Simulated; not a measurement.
# Ho4Ge8Ir4, PBE: a self-consistent calculation at fixed positions

Program: an electronic-structure code (development build), plane waves with its own PAW datasets. The cell matches entry 1526087 of the Crystallography Open Database, at 1.033 times its volume per atom.

## Input

Lengths are in Å, energies in eV and positions fractional. Keys for the starting density, mixing and convergence are left out.

```yaml
crystal:
  lattice:
    - [0.0, 0.0, 8.907237]
    - [4.285825, 0.0, 0.0]
    - [2.142912, 8.070794, -4.453619]
  atoms:
    - { symbol: Ho, position: [0.2543, 0.0, 0.0] }
    - { symbol: Ho, position: [0.7457, 0.0, 0.0] }
    - { symbol: Ge, position: [0.0866, 0.4134, 0.1732] }
    - { symbol: Ge, position: [0.9134, 0.5866, 0.8268] }
    - { symbol: Ge, position: [0.5768, 0.4232, 0.1536] }
    - { symbol: Ge, position: [0.4232, 0.5768, 0.8464] }
    - { symbol: Ho, position: [0.7176, 0.7824, 0.4352] }
    - { symbol: Ho, position: [0.2824, 0.2176, 0.5648] }
    - { symbol: Ge, position: [0.6371, 0.2059, 0.5882] }
    - { symbol: Ge, position: [0.0489, 0.7941, 0.4118] }
    - { symbol: Ge, position: [0.3629, 0.7941, 0.4118] }
    - { symbol: Ge, position: [0.9511, 0.2059, 0.5882] }
    - { symbol: Ir, position: [0.3761, 0.3554, 0.2892] }
    - { symbol: Ir, position: [0.0869, 0.6446, 0.7108] }
    - { symbol: Ir, position: [0.6239, 0.6446, 0.7108] }
    - { symbol: Ir, position: [0.9131, 0.3554, 0.2892] }
kpoints:
  mp_grid: { grid: [3, 4, 3], shift: [0.0, 0.0, 0.0] }
magnetization:
  spin_polarized: false
scf:
  occupations: { method: fermi_dirac }
  lower_state_search: "off"
hamiltonian:
  pseudopotentials: { kind: paw }
  xc: pbe
basis:
  ecutwfc: 420
```

## Result

- Free energy: -127379.1268 eV per cell, -7961.1954 eV per atom (its zero depends on the PAW datasets)
- Energy extrapolated to zero smearing: -127377.7247 eV per cell
- Valence electrons: 264
- k-points at the start of the run: 14
- Spin: not polarised

Electrons near each atom are the smooth valence density's integral over a sphere (radii in Å: Ho 1.40, Ge 1.40, Ir 1.40). The spheres may overlap, only waves up to 11 Å⁻¹ are summed, and the values aren't ionic charges.

| Atom | Electrons |
|---|---|
| Ho 1 | 18.85 |
| Ho 2 | 18.85 |
| Ge 3 | 13.42 |
| Ge 4 | 13.42 |
| Ge 5 | 13.06 |
| Ge 6 | 13.06 |
| Ho 7 | 19.09 |
| Ho 8 | 19.09 |
| Ge 9 | 13.31 |
| Ge 10 | 13.31 |
| Ge 11 | 13.31 |
| Ge 12 | 13.31 |
| Ir 13 | 16.29 |
| Ir 14 | 16.29 |
| Ir 15 | 16.29 |
| Ir 16 | 16.29 |

Long-wave Fourier components of the smooth valence density, as its integral over the cell times exp(-iG·r), in electrons:

| h k l | d, Å | Re | Im |
|---|---|---|---|
| 0 0 1 | 8.071 | -29.8 | 0.00 |
| 1 0 0 | 7.799 | 2.64 | 0.00 |
| 1 0 -1 | 7.799 | 2.64 | 0.00 |
| 1 0 1 | 4.606 | -10.6 | 0.00 |
| 1 0 -2 | 4.606 | -10.6 | 0.00 |
| 2 0 -1 | 4.454 | -23.2 | 0.00 |
| 0 1 0 | 4.142 | -19.4 | 0.00 |
| 0 1 1 | 4.142 | -19.4 | 0.00 |
| 0 0 2 | 4.035 | 9.27 | 0.00 |
| 2 0 0 | 3.899 | -11.7 | 0.00 |
| 2 0 -2 | 3.899 | -11.7 | 0.00 |
| 1 1 0 | 3.862 | -13.9 | 0.00 |
| 1 -1 -1 | 3.862 | -13.9 | 0.00 |
| 1 1 -1 | 3.484 | 10.4 | 0.00 |

This state isn't known to be the ground state.
